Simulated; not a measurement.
# Ge3Cu2Fe4Si, r2SCAN: a self-consistent calculation at fixed positions

Program: an electronic-structure code (development build), plane waves with its own PAW datasets. The cell is a crystal's, with a point defect. It was generated, and needn't be a real material.

## Input

Lengths are in Å, energies in eV and positions fractional. Keys for the starting density, mixing and convergence are left out.

```yaml
crystal:
  lattice:
    - [5.069135, -0.084243, 0.139]
    - [-0.067184, 4.036128, 0.03747]
    - [0.189234, 0.063964, 6.674674]
  atoms:
    - { symbol: Ge, position: [0.239318, 0.502855, 0.809011] }
    - { symbol: Ge, position: [0.755508, 0.489026, 0.19821] }
    - { symbol: Cu, position: [0.006302, 0.001761, 0.003494] }
    - { symbol: Cu, position: [0.501221, 0.014749, 0.984616] }
    - { symbol: Fe, position: [0.239918, 0.493407, 0.160354] }
    - { symbol: Fe, position: [0.752604, 0.502079, 0.859395] }
    - { symbol: Fe, position: [0.986828, 0.498454, 0.501753] }
    - { symbol: Fe, position: [0.505583, 0.498664, 0.512459] }
    - { symbol: Ge, position: [0.244015, 0.981179, 0.37383] }
    - { symbol: Si, position: [0.749483, 0.007135, 0.632123] }
kpoints:
  mp_grid: { grid: [4, 5, 3], shift: [0.5, 0.0, 0.5] }
magnetization:
  spin_polarized: false
scf:
  occupations: { method: fermi_dirac, width: 0.0351 }
  lower_state_search: "off"
hamiltonian:
  pseudopotentials: { kind: paw }
  xc: r2scan
basis:
  ecutwfc: 500
```

## Result

- Free energy: -44751.4517 eV per cell, -4475.1452 eV per atom (its zero depends on the PAW datasets)
- Energy extrapolated to zero smearing: -44751.4280 eV per cell
- Valence electrons: 148
- k-points at the start of the run: 30
- Spin: not polarised

Electrons near each atom are the smooth valence density's integral over a sphere (radii in Å: Ge 1.40, Cu 1.40, Fe 1.40, Si 1.40). The spheres may overlap, only waves up to 11 Å⁻¹ are summed, and the values aren't ionic charges.

| Atom | Electrons |
|---|---|
| Ge 1 | 13.26 |
| Ge 2 | 13.25 |
| Cu 3 | 18.78 |
| Cu 4 | 18.76 |
| Fe 5 | 16.05 |
| Fe 6 | 16.10 |
| Fe 7 | 16.14 |
| Fe 8 | 16.04 |
| Ge 9 | 13.04 |
| Si 10 | 3.37 |

Long-wave Fourier components of the smooth valence density, as its integral over the cell times exp(-iG·r), in electrons:

| h k l | d, Å | Re | Im |
|---|---|---|---|
| 0 0 1 | 6.666 | 21.0 | -5.42 |
| 1 0 0 | 5.061 | 2.74 | -8.28 |
| 1 0 1 | 4.145 | -9.26 | 1.95 |
| 0 1 0 | 4.034 | -29.6 | -1.64 |
| 1 0 -1 | 3.926 | 10.5 | 8.57 |
| 0 1 1 | 3.482 | 25.4 | -7.73 |
| 0 1 -1 | 3.421 | 26.0 | 2.67 |
| 0 0 2 | 3.333 | 30.9 | 10.6 |
| 1 -1 0 | 3.208 | -3.01 | -11.8 |
| 1 1 0 | 3.103 | -0.06 | -9.34 |
| 1 -1 1 | 2.913 | -6.87 | 4.90 |
| 1 -1 -1 | 2.869 | 6.66 | 5.01 |
| 1 1 1 | 2.869 | -8.94 | 5.27 |
| 1 0 2 | 2.858 | 0.45 | 1.27 |

This state isn't known to be the ground state.
